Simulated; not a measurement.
# Sm3Ru3Hg3, PBE: a self-consistent calculation at fixed positions

Program: an electronic-structure code (development build), plane waves with its own PAW datasets. The cell is a known structure type with other elements put in, then strained and with its atoms displaced. It was generated, and needn't be a real material.

## Input

Lengths are in Å, energies in eV and positions fractional. Keys for the starting density, mixing and convergence are left out.

```yaml
crystal:
  lattice:
    - [3.651648, 6.321064, 0.010031]
    - [-3.732686, 6.367851, 0.029844]
    - [-0.009905, 0.011509, 3.705519]
  atoms:
    - { symbol: Sm, position: [0.600295, 0.390919, 0.49056] }
    - { symbol: Sm, position: [0.389325, 0.017647, 0.510524] }
    - { symbol: Sm, position: [0.9968, 0.603525, 0.56183] }
    - { symbol: Ru, position: [0.008598, 0.986594, 0.460859] }
    - { symbol: Ru, position: [0.330862, 0.426087, 0.986212] }
    - { symbol: Ru, position: [0.670506, 0.63906, 0.964308] }
    - { symbol: Hg, position: [0.241204, 0.744395, 0.917331] }
    - { symbol: Hg, position: [0.72649, 0.014777, 0.083134] }
    - { symbol: Hg, position: [0.947253, 0.323696, 0.943071] }
kpoints:
  mp_grid: { grid: [3, 3, 5], shift: [0.0, 0.0, 0.0] }
magnetization:
  spin_polarized: true
scf:
  occupations: { method: fermi_dirac, width: 0.1317 }
hamiltonian:
  pseudopotentials: { kind: paw }
  xc: pbe
basis:
  ecutwfc: 420
```

## Result

- Free energy: -83802.6659 eV per cell, -9311.4073 eV per atom (its zero depends on the PAW datasets)
- Energy extrapolated to zero smearing: -83802.0135 eV per cell
- Valence electrons: 156
- k-points at the start of the run: 23
- Spin: collinear
- Total spin moment of the cell: about 15.7 μB

Electrons near each atom are the smooth valence density's integral over a sphere (radii in Å: Sm 1.40, Ru 1.40, Hg 1.40). The spheres may overlap, only waves up to 11 Å⁻¹ are summed, and the values aren't ionic charges. The spin moments are the program's own, from other spheres that don't overlap.

| Atom | Electrons | Spin moment, μB |
|---|---|---|
| Sm 1 | 14.17 | 5.24 |
| Sm 2 | 13.82 | 5.52 |
| Sm 3 | 14.12 | 5.30 |
| Ru 4 | 15.41 | -0.31 |
| Ru 5 | 15.87 | -0.43 |
| Ru 6 | 15.58 | -0.44 |
| Hg 7 | 19.44 | -0.03 |
| Hg 8 | 18.91 | 0.00 |
| Hg 9 | 19.16 | -0.01 |

Long-wave Fourier components of the smooth valence density, as its integral over the cell times exp(-iG·r), in electrons:

| h k l | d, Å | Re | Im |
|---|---|---|---|
| 0 1 0 | 6.417 | -6.47 | 4.06 |
| 1 0 0 | 6.347 | 7.82 | 4.56 |
| 1 1 0 | 6.344 | 15.3 | 4.43 |
| 0 0 1 | 3.705 | 19.6 | 9.85 |
| 1 -1 0 | 3.692 | -8.97 | 2.43 |
| 1 2 0 | 3.690 | -0.34 | 9.58 |
| 2 1 0 | 3.650 | 8.92 | -14.6 |
| 0 1 1 | 3.220 | -22.0 | -12.2 |
| 0 2 0 | 3.209 | 19.9 | 5.10 |
| 1 1 1 | 3.208 | 11.4 | -0.62 |
| 1 0 -1 | 3.202 | -14.0 | -0.59 |
| 0 1 -1 | 3.198 | -8.76 | 18.6 |
| 1 0 1 | 3.198 | 7.62 | 9.73 |
| 1 1 -1 | 3.191 | -8.87 | 1.32 |

This state isn't known to be the ground state. An open f shell has many self-consistent states, and a run often ends in a higher one.
